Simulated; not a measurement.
# Mn2Zr2Ge2, a composed functional: a self-consistent calculation at fixed positions

Program: an electronic-structure code (development build), plane waves with its own PAW datasets. The cell is a known structure type with other elements put in, at an estimated volume. It was generated, and needn't be a real material.

## Input

Lengths are in Å, energies in eV and positions fractional. Keys for the starting density, mixing and convergence are left out.

```yaml
crystal:
  lattice:
    - [4.039232, 0.0, 0.0]
    - [0.0, 4.039232, 0.0]
    - [0.0, 0.0, 7.109048]
  atoms:
    - { symbol: Mn, position: [0.0, 0.0, 0.0] }
    - { symbol: Mn, position: [0.5, 0.5, 0.0] }
    - { symbol: Zr, position: [0.5, 0.0, 0.668] }
    - { symbol: Zr, position: [0.0, 0.5, 0.332] }
    - { symbol: Ge, position: [0.5, 0.0, 0.1905] }
    - { symbol: Ge, position: [0.0, 0.5, 0.8095] }
kpoints:
  mp_grid: { grid: [5, 5, 3], shift: [0.5, 0.5, 0.0] }
magnetization:
  spin_polarized: false
scf:
  occupations: { method: fermi_dirac, width: 0.0545 }
  lower_state_search: "off"
hamiltonian:
  pseudopotentials: { kind: paw }
  xc: { exchange: r2scan, correlation: pbe }
basis:
  ecutwfc: 500
```

## Result

- Free energy: -24800.7816 eV per cell, -4133.4636 eV per atom (its zero depends on the PAW datasets)
- Energy extrapolated to zero smearing: -24800.7347 eV per cell
- Valence electrons: 82
- k-points at the start of the run: 12
- Spin: not polarised

Electrons near each atom are the smooth valence density's integral over a sphere (radii in Å: Mn 1.40, Zr 1.40, Ge 1.40). The spheres may overlap, only waves up to 11 Å⁻¹ are summed, and the values aren't ionic charges.

| Atom | Electrons |
|---|---|
| Mn 1 | 14.69 |
| Mn 2 | 14.69 |
| Zr 3 | 9.68 |
| Zr 4 | 9.68 |
| Ge 5 | 13.25 |
| Ge 6 | 13.25 |

Long-wave Fourier components of the smooth valence density, as the integral over the cell of the density times exp(-iG·r), in electrons:

| h k l | d, Å | Re | Im |
|---|---|---|---|
| 0 0 1 | 7.109 | 27.2 | 0.00 |
| 0 0 2 | 3.554 | 0.23 | 0.00 |
| 0 1 1 | 3.512 | 0.00 | -7.66 |
| 0 1 -1 | 3.512 | 0.00 | 7.66 |
| 1 0 1 | 3.512 | 0.00 | 7.66 |
| 1 0 -1 | 3.512 | 0.00 | -7.66 |
| 1 1 0 | 2.856 | -9.56 | 0.00 |
| 1 -1 0 | 2.856 | -9.56 | 0.00 |
| 0 1 2 | 2.668 | 0.00 | -20.7 |
| 0 1 -2 | 2.668 | 0.00 | 20.7 |
| 1 0 2 | 2.668 | 0.00 | 20.7 |
| 1 0 -2 | 2.668 | 0.00 | -20.7 |
| 1 1 1 | 2.650 | 17.4 | 0.00 |
| 1 1 -1 | 2.650 | 17.4 | 0.00 |

This state isn't known to be the ground state. Spin polarisation was switched off, and a magnetic state may lie much lower.
